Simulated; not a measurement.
# C2O2N4H8, r2SCAN: a self-consistent calculation at fixed positions

Program: an electronic-structure code (development build), plane waves with its own PAW datasets. The cell matches entry 1008787 of the Crystallography Open Database, at 0.996 times its volume per atom.

## Input

Lengths are in Å, energies in eV and positions fractional. Keys for the starting density, mixing and convergence are left out.

```yaml
crystal:
  lattice:
    - [5.564484, 0.0, 0.0]
    - [0.0, 5.564484, 0.0]
    - [0.0, 0.0, 4.679679]
  atoms:
    - { symbol: C, position: [0.0, 0.5, 0.3265] }
    - { symbol: C, position: [0.5, 0.0, 0.6735] }
    - { symbol: O, position: [0.0, 0.5, 0.5949] }
    - { symbol: O, position: [0.5, 0.0, 0.4051] }
    - { symbol: "N", position: [0.1455, 0.6455, 0.177] }
    - { symbol: "N", position: [0.6455, 0.8545, 0.823] }
    - { symbol: "N", position: [0.8545, 0.3545, 0.177] }
    - { symbol: "N", position: [0.3545, 0.1455, 0.823] }
    - { symbol: H, position: [0.2571, 0.7571, 0.2808] }
    - { symbol: H, position: [0.7571, 0.7429, 0.7192] }
    - { symbol: H, position: [0.7429, 0.2429, 0.2808] }
    - { symbol: H, position: [0.2429, 0.2571, 0.7192] }
    - { symbol: H, position: [0.1433, 0.6433, 0.9589] }
    - { symbol: H, position: [0.6433, 0.8567, 0.0411] }
    - { symbol: H, position: [0.8567, 0.3567, 0.9589] }
    - { symbol: H, position: [0.3567, 0.1433, 0.0411] }
kpoints:
  mp_grid: { grid: [3, 3, 4], shift: [0.5, 0.5, 0.0] }
magnetization:
  spin_polarized: false
scf:
  occupations: { method: fermi_dirac, width: 0.0276 }
  lower_state_search: "off"
hamiltonian:
  pseudopotentials: { kind: paw }
  xc: r2scan
basis:
  ecutwfc: 500
```

## Result

- Free energy: -3310.8468 eV per cell, -206.9279 eV per atom (its zero depends on the PAW datasets)
- Energy extrapolated to zero smearing: -3310.8468 eV per cell
- Valence electrons: 48
- k-points at the start of the run: 9
- Spin: not polarised

Electrons near each atom are the smooth valence density's integral over a sphere (radii in Å: C 1.06, O 0.95, N 1.02, H 0.66). The spheres may overlap, only waves up to 11 Å⁻¹ are summed, and the values aren't ionic charges.

| Atom | Electrons |
|---|---|
| C 1 | 5.62 |
| C 2 | 5.62 |
| O 3 | 6.01 |
| O 4 | 6.01 |
| N 5 | 5.67 |
| N 6 | 5.67 |
| N 7 | 5.67 |
| N 8 | 5.67 |
| H 9 | 0.97 |
| H 10 | 0.97 |
| H 11 | 0.97 |
| H 12 | 0.97 |
| H 13 | 0.94 |
| H 14 | 0.94 |
| H 15 | 0.94 |
| H 16 | 0.94 |

Long-wave Fourier components of the smooth valence density, as its integral over the cell times exp(-iG·r), in electrons:

| h k l | d, Å | Re | Im |
|---|---|---|---|
| 0 0 1 | 4.680 | -1.63 | 0.00 |
| 1 1 0 | 3.935 | -22.5 | 0.00 |
| 1 -1 0 | 3.935 | -22.5 | 0.00 |
| 0 1 1 | 3.582 | 0.00 | 6.79 |
| 0 1 -1 | 3.582 | 0.00 | -6.79 |
| 1 0 1 | 3.582 | 0.00 | -6.79 |
| 1 0 -1 | 3.582 | 0.00 | 6.79 |
| 1 1 1 | 3.012 | 6.34 | -9.68 |
| 1 1 -1 | 3.012 | 6.34 | 9.68 |
| 1 -1 1 | 3.012 | 6.34 | 9.68 |
| 1 -1 -1 | 3.012 | 6.34 | -9.68 |
| 0 2 0 | 2.782 | 6.56 | 0.00 |
| 2 0 0 | 2.782 | 6.56 | 0.00 |
| 1 2 0 | 2.489 | -10.3 | 0.00 |

This state isn't known to be the ground state.
